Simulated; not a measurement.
# Ge4Pt4N4, PBE: a self-consistent calculation at fixed positions

Program: an electronic-structure code (development build), plane waves with its own PAW datasets. The cell is a known structure type with other elements put in, then strained and with its atoms displaced. It was generated, and needn't be a real material.

## Input

Lengths are in Å, energies in eV and positions fractional. Keys for the starting density, mixing and convergence are left out.

```yaml
crystal:
  lattice:
    - [5.366196, 0.005764, -0.015398]
    - [0.005818, 5.396862, 0.00688]
    - [-0.015339, 0.006789, 5.33203]
  atoms:
    - { symbol: Ge, position: [0.379356, 0.133485, 0.608787] }
    - { symbol: Ge, position: [0.610857, 0.857807, 0.115283] }
    - { symbol: Ge, position: [0.124725, 0.13649, 0.112113] }
    - { symbol: Ge, position: [0.897892, 0.874508, 0.62408] }
    - { symbol: Pt, position: [0.018244, 0.729079, 0.014056] }
    - { symbol: Pt, position: [0.990942, 0.2776, 0.511025] }
    - { symbol: Pt, position: [0.497677, 0.756811, 0.510359] }
    - { symbol: Pt, position: [0.493132, 0.25544, 0.010561] }
    - { symbol: "N", position: [0.638835, 0.382578, 0.38498] }
    - { symbol: "N", position: [0.389667, 0.622556, 0.882661] }
    - { symbol: "N", position: [0.891271, 0.377985, 0.884511] }
    - { symbol: "N", position: [0.116476, 0.629127, 0.382521] }
kpoints:
  mp_grid: { grid: [4, 4, 4], shift: [0.5, 0.5, 0.5] }
magnetization:
  spin_polarized: false
scf:
  occupations: { method: cold, width: 0.0322 }
  lower_state_search: "off"
hamiltonian:
  pseudopotentials: { kind: paw }
  xc: pbe
basis:
  ecutwfc: 420
```

## Result

- Free energy: -68800.4663 eV per cell, -5733.3722 eV per atom (its zero depends on the PAW datasets)
- Energy extrapolated to zero smearing: -68800.4660 eV per cell
- Valence electrons: 148
- k-points at the start of the run: 32
- Spin: not polarised

Electrons near each atom are the smooth valence density's integral over a sphere (radii in Å: Ge 1.40, Pt 1.40, N 1.02). The spheres may overlap, only waves up to 11 Å⁻¹ are summed, and the values aren't ionic charges.

| Atom | Electrons |
|---|---|
| Ge 1 | 13.78 |
| Ge 2 | 13.66 |
| Ge 3 | 13.80 |
| Ge 4 | 13.60 |
| Pt 5 | 17.44 |
| Pt 6 | 17.49 |
| Pt 7 | 17.48 |
| Pt 8 | 17.48 |
| N 9 | 4.68 |
| N 10 | 4.71 |
| N 11 | 4.69 |
| N 12 | 4.73 |

Long-wave Fourier components of the smooth valence density, as its integral over the cell times exp(-iG·r), in electrons:

| h k l | d, Å | Re | Im |
|---|---|---|---|
| 0 1 0 | 5.397 | 15.3 | 0.19 |
| 1 0 0 | 5.366 | 0.51 | -3.21 |
| 0 0 1 | 5.332 | 0.28 | 0.00 |
| 1 1 0 | 3.809 | -15.9 | -2.02 |
| 1 -1 0 | 3.801 | 8.81 | -0.73 |
| 0 1 1 | 3.798 | -0.62 | 1.25 |
| 1 0 -1 | 3.793 | -0.60 | -3.50 |
| 0 1 -1 | 3.788 | -1.47 | -0.47 |
| 1 0 1 | 3.772 | -0.84 | -1.19 |
| 1 -1 -1 | 3.104 | -3.98 | -22.7 |
| 1 1 -1 | 3.103 | 7.31 | 21.7 |
| 1 1 1 | 3.096 | -7.46 | 24.4 |
| 1 -1 1 | 3.087 | 8.35 | -20.9 |
| 0 2 0 | 2.698 | -41.9 | 2.20 |

This state isn't known to be the ground state.
